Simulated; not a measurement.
# SiCH6, LDA: a self-consistent calculation at fixed positions

Program: an electronic-structure code (development build), plane waves with its own PAW datasets. The system is an isolated atom, molecule or cluster in a periodic box.

## Input

Lengths are in Å, energies in eV and positions fractional. Keys for the starting density, mixing and convergence are left out.

```yaml
crystal:
  lattice:
    - [11.265494, 0.0, 0.0]
    - [0.0, 11.654821, 0.0]
    - [0.0, 0.0, 12.061922]
  atoms:
    - { symbol: Si, position: [0.505526274, 0.498012466, 0.56551983] }
    - { symbol: C, position: [0.534432455, 0.436349614, 0.420064432] }
    - { symbol: H, position: [0.389615074, 0.485603264, 0.604881965] }
    - { symbol: H, position: [0.523401591, 0.623399955, 0.556686596] }
    - { symbol: H, position: [0.610384926, 0.458506225, 0.63611054] }
    - { symbol: H, position: [0.557238962, 0.501813247, 0.36388946] }
    - { symbol: H, position: [0.453834794, 0.396158425, 0.396851568] }
    - { symbol: H, position: [0.606718705, 0.376600045, 0.429237129] }
kpoints:
  mp_grid: { grid: [1, 1, 1], shift: [0.0, 0.0, 0.0] }
magnetization:
  spin_polarized: false
scf:
  occupations: { method: fermi_dirac }
  lower_state_search: "off"
hamiltonian:
  pseudopotentials: { kind: paw }
  xc: lda
basis:
  ecutwfc: 420
```

## Result

- Free energy: -945.0351 eV per cell, -118.1294 eV per atom (its zero depends on the PAW datasets)
- Energy extrapolated to zero smearing: -945.0351 eV per cell
- Valence electrons: 14
- k-points at the start of the run: 1
- Spin: not polarised

Electrons near each atom are the smooth valence density's integral over a sphere (radii in Å: Si 1.40, C 1.06, H 0.66). The spheres may overlap, only waves up to 11 Å⁻¹ are summed, and the values aren't ionic charges.

| Atom | Electrons |
|---|---|
| Si 1 | 4.14 |
| C 2 | 4.56 |
| H 3 | 0.75 |
| H 4 | 0.71 |
| H 5 | 0.68 |
| H 6 | 0.90 |
| H 7 | 0.89 |
| H 8 | 0.87 |

Long-wave Fourier components of the smooth valence density, as its integral over the cell times exp(-iG·r), in electrons:

| h k l | d, Å | Re | Im |
|---|---|---|---|
| 0 0 1 | 12.062 | -11.4 | -0.41 |
| 0 1 0 | 11.655 | -12.3 | -2.42 |
| 1 0 0 | 11.265 | -12.5 | 1.79 |
| 0 1 1 | 8.381 | 8.61 | 2.13 |
| 0 1 -1 | 8.381 | 11.3 | 1.69 |
| 1 0 1 | 8.233 | 10.7 | -0.81 |
| 1 0 -1 | 8.233 | 9.66 | -2.00 |
| 1 1 0 | 8.100 | 11.5 | 0.59 |
| 1 -1 0 | 8.100 | 10.4 | -3.57 |
| 1 1 1 | 6.724 | -8.57 | -1.08 |
| 1 1 -1 | 6.724 | -10.1 | 0.11 |
| 1 -1 1 | 6.724 | -10.1 | 2.54 |
| 1 -1 -1 | 6.724 | -6.70 | 3.03 |
| 0 0 2 | 6.031 | 5.32 | 0.86 |

This state isn't known to be the ground state.
